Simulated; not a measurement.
# Ge2Br6Rb2, PBE: a self-consistent calculation at fixed positions

Program: an electronic-structure code (development build), plane waves with its own PAW datasets. The cell is a known structure type with other elements put in, then strained and with its atoms displaced. It was generated, and needn't be a real material.

## Input

Lengths are in Å, energies in eV and positions fractional. Keys for the starting density, mixing and convergence are left out.

```yaml
crystal:
  lattice:
    - [8.156915, -0.032631, 0.175108]
    - [-0.028354, 7.049964, 0.108938]
    - [-1.544247, 0.094019, 5.719811]
  atoms:
    - { symbol: Ge, position: [0.12926, 0.252344, 0.105931] }
    - { symbol: Ge, position: [0.871541, 0.770619, 0.906713] }
    - { symbol: Br, position: [0.137167, 0.253443, 0.667102] }
    - { symbol: Br, position: [0.90057, 0.775674, 0.298941] }
    - { symbol: Br, position: [0.340481, 0.014838, 0.199332] }
    - { symbol: Br, position: [0.694498, 0.525125, 0.775993] }
    - { symbol: Br, position: [0.657121, 0.002256, 0.768016] }
    - { symbol: Br, position: [0.310972, 0.469306, 0.184134] }
    - { symbol: Rb, position: [0.69284, 0.224615, 0.357353] }
    - { symbol: Rb, position: [0.308672, 0.731714, 0.70688] }
kpoints:
  mp_grid: { grid: [3, 3, 3], shift: [0.5, 0.5, 0.0] }
magnetization:
  spin_polarized: false
scf:
  occupations: { method: fermi_dirac }
  lower_state_search: "off"
hamiltonian:
  pseudopotentials: { kind: paw }
  xc: pbe
basis:
  ecutwfc: 420
```

## Result

- Free energy: -31832.3773 eV per cell, -3183.2377 eV per atom (its zero depends on the PAW datasets)
- Energy extrapolated to zero smearing: -31832.3773 eV per cell
- Valence electrons: 88
- k-points at the start of the run: 14
- Spin: not polarised

Electrons near each atom are the smooth valence density's integral over a sphere (radii in Å: Ge 1.40, Br 1.40, Rb 1.40). The spheres may overlap, only waves up to 11 Å⁻¹ are summed, and the values aren't ionic charges.

| Atom | Electrons |
|---|---|
| Ge 1 | 13.10 |
| Ge 2 | 13.09 |
| Br 3 | 6.08 |
| Br 4 | 6.17 |
| Br 5 | 6.17 |
| Br 6 | 6.19 |
| Br 7 | 6.19 |
| Br 8 | 6.36 |
| Rb 9 | 7.48 |
| Rb 10 | 7.45 |

Long-wave Fourier components of the smooth valence density, as the integral over the cell of the density times exp(-iG·r), in electrons:

| h k l | d, Å | Re | Im |
|---|---|---|---|
| 1 0 0 | 7.921 | 10.4 | -1.08 |
| 0 1 0 | 7.047 | 2.90 | -1.04 |
| 0 0 1 | 5.750 | 14.7 | 0.78 |
| 1 0 -1 | 5.296 | 21.1 | -0.62 |
| 1 -1 0 | 5.265 | 13.5 | 2.29 |
| 1 1 0 | 5.265 | -14.7 | 4.46 |
| 0 1 1 | 4.524 | -17.3 | 1.66 |
| 0 1 -1 | 4.389 | 16.9 | 4.54 |
| 1 -1 -1 | 4.293 | 17.5 | 1.25 |
| 1 0 1 | 4.199 | -0.02 | -4.38 |
| 1 1 -1 | 4.177 | -16.7 | -1.30 |
| 2 0 0 | 3.960 | -18.2 | 0.07 |
| 2 0 -1 | 3.703 | 0.02 | 6.51 |
| 1 1 1 | 3.643 | -13.4 | 2.23 |

This state isn't known to be the ground state.
